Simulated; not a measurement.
# RbBr2, r2SCAN with spin-orbit coupling: a self-consistent calculation at fixed positions

Program: an electronic-structure code (development build), plane waves with its own PAW datasets. The cell is a known structure type with other elements put in, then strained and with its atoms displaced. It was generated, and needn't be a real material.

## Input

Lengths are in Å, energies in eV and positions fractional. Keys for the starting density, mixing and convergence are left out.

```yaml
crystal:
  lattice:
    - [1.357577, -1.909299, -3.840883]
    - [0.090055, 2.268001, -3.785145]
    - [6.11647, 1.98966, 3.711946]
  atoms:
    - { symbol: Rb, position: [0.004568, 0.004042, 0.97857] }
    - { symbol: Br, position: [0.179334, 0.303212, 0.728611] }
    - { symbol: Br, position: [0.783436, 0.744387, 0.261428] }
kpoints:
  mp_grid: { grid: [5, 5, 3], shift: [0.0, 0.5, 0.5] }
magnetization:
  noncollinear: true
  spin_orbit: true
scf:
  occupations: { method: fermi_dirac }
hamiltonian:
  pseudopotentials: { kind: paw_fr }
  xc: r2scan
basis:
  ecutwfc: 500
```

## Result

- Free energy: -8855.2255 eV per cell, -2951.7418 eV per atom (its zero depends on the PAW datasets)
- Energy extrapolated to zero smearing: -8855.1251 eV per cell
- Valence electrons: 23
- k-points at the start of the run: 38
- Spin: spinor wavefunctions, with every site's spin moment under 0.01 μB

Electrons near each atom are the smooth valence density's integral over a sphere (radii in Å: Rb 1.40, Br 1.40). The spheres may overlap, only waves up to 11 Å⁻¹ are summed, and the values aren't ionic charges.

| Atom | Electrons |
|---|---|
| Rb 1 | 7.52 |
| Br 2 | 5.99 |
| Br 3 | 5.93 |

Long-wave Fourier components of the smooth valence density, as its integral over the cell times exp(-iG·r), in electrons:

| h k l | d, Å | Re | Im |
|---|---|---|---|
| 0 0 1 | 7.023 | 6.15 | 0.97 |
| 1 1 -1 | 3.801 | 4.92 | -0.96 |
| 1 0 0 | 3.778 | 7.88 | 0.13 |
| 0 1 0 | 3.727 | 3.80 | 0.07 |
| 1 1 0 | 3.674 | -2.48 | -0.03 |
| 1 0 -1 | 3.612 | -2.29 | -1.47 |
| 0 1 -1 | 3.517 | -2.01 | 0.48 |
| 0 0 2 | 3.511 | -2.37 | 0.87 |
| 0 1 1 | 3.105 | 10.4 | -0.25 |
| 1 0 1 | 3.100 | 9.83 | 1.29 |
| 1 1 -2 | 3.088 | 10.1 | -1.95 |
| 1 1 1 | 2.893 | 5.15 | 0.30 |
| 1 0 -2 | 2.842 | 3.01 | -1.17 |
| 0 1 -2 | 2.771 | 5.30 | -1.44 |

A later search on this cell and these settings reached a state 3.6 meV per atom lower, so the state above isn't the ground state.
